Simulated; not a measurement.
# F6CsBr, a composed functional: a self-consistent calculation at fixed positions

Program: an electronic-structure code (development build), plane waves with its own PAW datasets. The cell is strained, with displaced atoms. It was generated, and needn't be a real material.

## Input

Lengths are in Å, energies in eV and positions fractional. Keys for the starting density, mixing and convergence are left out.

```yaml
crystal:
  lattice:
    - [5.270322, 0.015355, 0.055268]
    - [-0.581449, 5.316948, -0.012926]
    - [-0.54419, -0.687419, 5.194342]
  atoms:
    - { symbol: F, position: [0.115567, 0.839934, 0.744455] }
    - { symbol: F, position: [0.677095, 0.069349, 0.780619] }
    - { symbol: F, position: [0.759727, 0.698713, 0.080074] }
    - { symbol: F, position: [0.893678, 0.187309, 0.25804] }
    - { symbol: F, position: [0.298469, 0.915632, 0.22053] }
    - { symbol: F, position: [0.208542, 0.267113, 0.928791] }
    - { symbol: Cs, position: [0.466906, 0.524558, 0.519424] }
    - { symbol: Br, position: [0.026106, 0.955665, 0.071607] }
kpoints:
  mp_grid: { grid: [2, 2, 2], shift: [0, 0, 0] }
magnetization:
  spin_polarized: false
scf:
  occupations: { method: fermi_dirac }
hamiltonian:
  pseudopotentials: { kind: paw }
  xc:
    exchange: pbe
    correlation: pbe
    exx: { coeff: 0.239, omega: 0.235 }
basis:
  ecutwfc: 420
```

## Result

The hybrid ran on the mesh above. Its free energy and density were then corrected to a 4×4×4 mesh, by adding the change that a PBE run showed between the two meshes.

- Free energy: -13300.0759 eV per cell, -1662.5095 eV per atom (its zero depends on the PAW datasets)
- Valence electrons: 58
- k-points at the start of the run: 8
- Spin: not polarised

Electrons near each atom are the smooth valence density's integral over a sphere (radii in Å: F 0.96, Cs 1.40, Br 1.40). The spheres may overlap, only waves up to 11 Å⁻¹ are summed, and the values aren't ionic charges.

| Atom | Electrons |
|---|---|
| F 1 | 6.71 |
| F 2 | 6.63 |
| F 3 | 6.70 |
| F 4 | 6.75 |
| F 5 | 6.84 |
| F 6 | 6.63 |
| Cs 7 | 6.70 |
| Br 8 | 7.83 |

Long-wave Fourier components of the smooth valence density, as its integral over the cell times exp(-iG·r), in electrons:

| h k l | d, Å | Re | Im |
|---|---|---|---|
| 0 1 0 | 5.272 | 13.2 | 1.71 |
| 1 0 0 | 5.211 | 5.74 | -2.19 |
| 0 0 1 | 5.199 | 11.7 | -1.09 |
| 0 1 -1 | 3.973 | 6.53 | -0.29 |
| 1 -1 0 | 3.947 | 6.91 | -0.17 |
| 1 0 -1 | 3.896 | 5.91 | 2.97 |
| 1 1 0 | 3.504 | 7.26 | -2.68 |
| 1 0 1 | 3.497 | 8.95 | -1.95 |
| 0 1 1 | 3.479 | 6.44 | 0.18 |
| 1 -1 1 | 3.171 | 8.00 | -2.98 |
| 1 1 -1 | 3.149 | 4.28 | -0.48 |
| 1 -1 -1 | 3.118 | 5.46 | -1.60 |
| 1 1 1 | 2.712 | -23.9 | -2.72 |
| 0 2 0 | 2.636 | -5.38 | -0.18 |

This state isn't known to be the ground state.
